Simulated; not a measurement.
# As4Ga4, PBE: a self-consistent calculation at fixed positions

Program: an electronic-structure code (development build), plane waves with its own PAW datasets. The cell is a crystal's, with a point defect. It was generated, and needn't be a real material.

## Input

Lengths are in Å, energies in eV and positions fractional. Keys for the starting density, mixing and convergence are left out.

```yaml
crystal:
  lattice:
    - [-2.955846, 2.83737, 5.708457]
    - [2.862783, -2.871611, 5.679046]
    - [2.898769, 2.843945, -0.031826]
  atoms:
    - { symbol: As, position: [0.989808, 0.995349, 0.016776] }
    - { symbol: Ga, position: [0.022457, 0.453917, 0.450645] }
    - { symbol: Ga, position: [0.481736, 0.030946, 0.517399] }
    - { symbol: Ga, position: [0.51776, 0.518178, 0.026206] }
    - { symbol: As, position: [0.140536, 0.073746, 0.495465] }
    - { symbol: As, position: [0.135907, 0.627459, 0.969351] }
    - { symbol: Ga, position: [0.606952, 0.139427, 0.009904] }
    - { symbol: As, position: [0.639947, 0.590337, 0.532522] }
kpoints:
  mp_grid: { grid: [3, 3, 5], shift: [0.5, 0.5, 0.0] }
magnetization:
  spin_polarized: false
scf:
  occupations: { method: cold, width: 0.0495 }
  lower_state_search: "off"
hamiltonian:
  pseudopotentials: { kind: paw }
  xc: pbe
basis:
  ecutwfc: 420
```

## Result

- Free energy: -34556.1278 eV per cell, -4319.5160 eV per atom (its zero depends on the PAW datasets)
- Energy extrapolated to zero smearing: -34556.1280 eV per cell
- Valence electrons: 112
- k-points at the start of the run: 23
- Spin: not polarised

Electrons near each atom are the smooth valence density's integral over a sphere (radii in Å: As 1.40, Ga 1.40). The spheres may overlap, only waves up to 11 Å⁻¹ are summed, and the values aren't ionic charges.

| Atom | Electrons |
|---|---|
| As 1 | 14.15 |
| Ga 2 | 11.94 |
| Ga 3 | 12.11 |
| Ga 4 | 12.27 |
| As 5 | 14.26 |
| As 6 | 14.07 |
| Ga 7 | 12.12 |
| As 8 | 14.17 |

Long-wave Fourier components of the smooth valence density, as its integral over the cell times exp(-iG·r), in electrons:

| h k l | d, Å | Re | Im |
|---|---|---|---|
| 1 0 0 | 6.649 | 1.18 | -3.64 |
| 0 1 0 | 6.605 | 0.84 | -1.99 |
| 1 1 0 | 5.693 | 6.84 | -3.38 |
| 1 -1 0 | 4.075 | 2.79 | -8.35 |
| 0 0 1 | 4.060 | 0.32 | -1.30 |
| 1 0 -1 | 3.504 | 1.10 | 5.61 |
| 0 1 1 | 3.469 | -5.00 | 5.56 |
| 2 1 0 | 3.450 | 5.31 | 3.14 |
| 0 1 -1 | 3.449 | 2.45 | 4.89 |
| 1 2 0 | 3.431 | 1.97 | 9.91 |
| 1 0 1 | 3.428 | 0.94 | -1.02 |
| 1 1 -1 | 3.330 | 35.6 | 40.9 |
| 2 0 0 | 3.325 | 35.0 | -42.2 |
| 0 2 0 | 3.303 | 45.5 | -38.2 |

This state isn't known to be the ground state.
